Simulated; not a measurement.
# Pt4Li2, a composed functional: a self-consistent calculation at fixed positions

Program: an electronic-structure code (development build), plane waves with its own PAW datasets. The cell is a crystal's, with a point defect. It was generated, and needn't be a real material.

## Input

Lengths are in Å, energies in eV and positions fractional. Keys for the starting density, mixing and convergence are left out.

```yaml
crystal:
  lattice:
    - [-0.006692, 3.316989, 3.319097]
    - [3.327505, -0.00068, 3.313085]
    - [3.328204, 3.311675, -0.001378]
  atoms:
    - { symbol: Pt, position: [0.635511, 0.616588, 0.587698] }
    - { symbol: Pt, position: [0.128392, 0.642303, 0.681714] }
    - { symbol: Pt, position: [0.625577, 0.6456, 0.088099] }
    - { symbol: Li, position: [0.656678, 0.152197, 0.602563] }
    - { symbol: Li, position: [0.050103, 0.96345, 0.006426] }
    - { symbol: Pt, position: [0.240438, 0.243811, 0.239973] }
kpoints:
  mp_grid: { grid: [5, 5, 5], shift: [0.5, 0.0, 0.0] }
magnetization:
  spin_polarized: false
scf:
  occupations: { method: fermi_dirac, width: 0.0243 }
  lower_state_search: "off"
hamiltonian:
  pseudopotentials: { kind: paw }
  xc:
    exchange: { pbe: { weight: 1.0, kappa: 0.755, mu: 0.1627 } }
    correlation: { pbe: { weight: 1.0, beta: 0.0602 } }
basis:
  ecutwfc: 420
```

## Result

- Free energy: -50147.3462 eV per cell, -8357.8910 eV per atom (its zero depends on the PAW datasets)
- Energy extrapolated to zero smearing: -50147.3435 eV per cell
- Valence electrons: 78
- k-points at the start of the run: 63
- Spin: not polarised

Electrons near each atom are the smooth valence density's integral over a sphere (radii in Å: Pt 1.40, Li 1.40). The spheres may overlap, only waves up to 11 Å⁻¹ are summed, and the values aren't ionic charges.

| Atom | Electrons |
|---|---|
| Pt 1 | 18.09 |
| Pt 2 | 18.22 |
| Pt 3 | 18.01 |
| Li 4 | 4.61 |
| Li 5 | 3.37 |
| Pt 6 | 17.24 |

Long-wave Fourier components of the smooth valence density, as its integral over the cell times exp(-iG·r), in electrons:

| h k l | d, Å | Re | Im |
|---|---|---|---|
| 1 0 0 | 3.841 | -7.13 | -2.22 |
| 0 0 1 | 3.833 | -4.20 | 0.03 |
| 0 1 0 | 3.832 | -21.9 | 14.8 |
| 1 1 1 | 3.831 | -15.6 | 8.55 |
| 0 1 1 | 3.331 | -12.9 | -8.90 |
| 1 1 0 | 3.317 | -9.19 | -11.2 |
| 1 0 1 | 3.315 | -6.33 | 6.58 |
| 1 0 -1 | 2.353 | 3.40 | -4.24 |
| 1 -1 0 | 2.352 | 16.1 | -1.29 |
| 1 2 1 | 2.348 | 15.2 | -4.60 |
| 1 1 2 | 2.348 | 1.51 | -11.0 |
| 2 1 1 | 2.346 | 3.78 | 3.90 |
| 0 1 -1 | 2.343 | 16.5 | 4.20 |
| 1 -1 -1 | 2.010 | 4.10 | 13.9 |

This state isn't known to be the ground state.
